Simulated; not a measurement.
# Ge4B4La2, PBE: a self-consistent calculation at fixed positions

Program: an electronic-structure code (development build), plane waves with its own PAW datasets. The cell is a known structure type with other elements put in, at an estimated volume. It was generated, and needn't be a real material.

## Input

Lengths are in Å, energies in eV and positions fractional. Keys for the starting density, mixing and convergence are left out.

```yaml
crystal:
  lattice:
    - [6.106624, 0.0, 0.0]
    - [0.0, 6.106624, 0.0]
    - [0.0, 0.0, 4.048982]
  atoms:
    - { symbol: Ge, position: [0.163, 0.663, 0.5] }
    - { symbol: Ge, position: [0.337, 0.163, 0.5] }
    - { symbol: Ge, position: [0.837, 0.337, 0.5] }
    - { symbol: Ge, position: [0.663, 0.837, 0.5] }
    - { symbol: B, position: [0.364, 0.864, 0.5] }
    - { symbol: B, position: [0.136, 0.364, 0.5] }
    - { symbol: B, position: [0.636, 0.136, 0.5] }
    - { symbol: B, position: [0.864, 0.636, 0.5] }
    - { symbol: La, position: [0.0, 0.0, 0.0] }
    - { symbol: La, position: [0.5, 0.5, 0.0] }
kpoints:
  mp_grid: { grid: [3, 3, 5], shift: [0.0, 0.0, 0.0] }
magnetization:
  spin_polarized: false
scf:
  occupations: { method: cold, width: 0.287 }
  lower_state_search: "off"
hamiltonian:
  pseudopotentials: { kind: paw }
  xc: pbe
basis:
  ecutwfc: 420
```

## Result

- Free energy: -30296.0805 eV per cell, -3029.6080 eV per atom (its zero depends on the PAW datasets)
- Energy extrapolated to zero smearing: -30296.0677 eV per cell
- Valence electrons: 90
- k-points at the start of the run: 9
- Spin: not polarised

Electrons near each atom are the smooth valence density's integral over a sphere (radii in Å: Ge 1.40, B 1.15, La 1.40). The spheres may overlap, only waves up to 11 Å⁻¹ are summed, and the values aren't ionic charges.

| Atom | Electrons |
|---|---|
| Ge 1 | 14.32 |
| Ge 2 | 14.32 |
| Ge 3 | 14.32 |
| Ge 4 | 14.32 |
| B 5 | 3.73 |
| B 6 | 3.73 |
| B 7 | 3.73 |
| B 8 | 3.73 |
| La 9 | 8.32 |
| La 10 | 8.32 |

Long-wave Fourier components of the smooth valence density, as its integral over the cell times exp(-iG·r), in electrons:

| h k l | d, Å | Re | Im |
|---|---|---|---|
| 1 1 0 | 4.318 | -3.25 | 0.00 |
| 1 -1 0 | 4.318 | -3.25 | 0.00 |
| 0 0 1 | 4.049 | -40.9 | 0.00 |
| 0 2 0 | 3.053 | -10.9 | 0.00 |
| 2 0 0 | 3.053 | -10.9 | 0.00 |
| 1 1 1 | 2.954 | 20.7 | 0.00 |
| 1 1 -1 | 2.954 | 20.7 | 0.00 |
| 1 -1 1 | 2.954 | 20.7 | 0.00 |
| 1 -1 -1 | 2.954 | 20.7 | 0.00 |
| 1 2 0 | 2.731 | -23.9 | 0.00 |
| 1 -2 0 | 2.731 | 23.9 | 0.00 |
| 2 1 0 | 2.731 | 23.9 | 0.00 |
| 2 -1 0 | 2.731 | -23.9 | 0.00 |
| 0 2 1 | 2.438 | 21.6 | 0.00 |

This state isn't known to be the ground state.
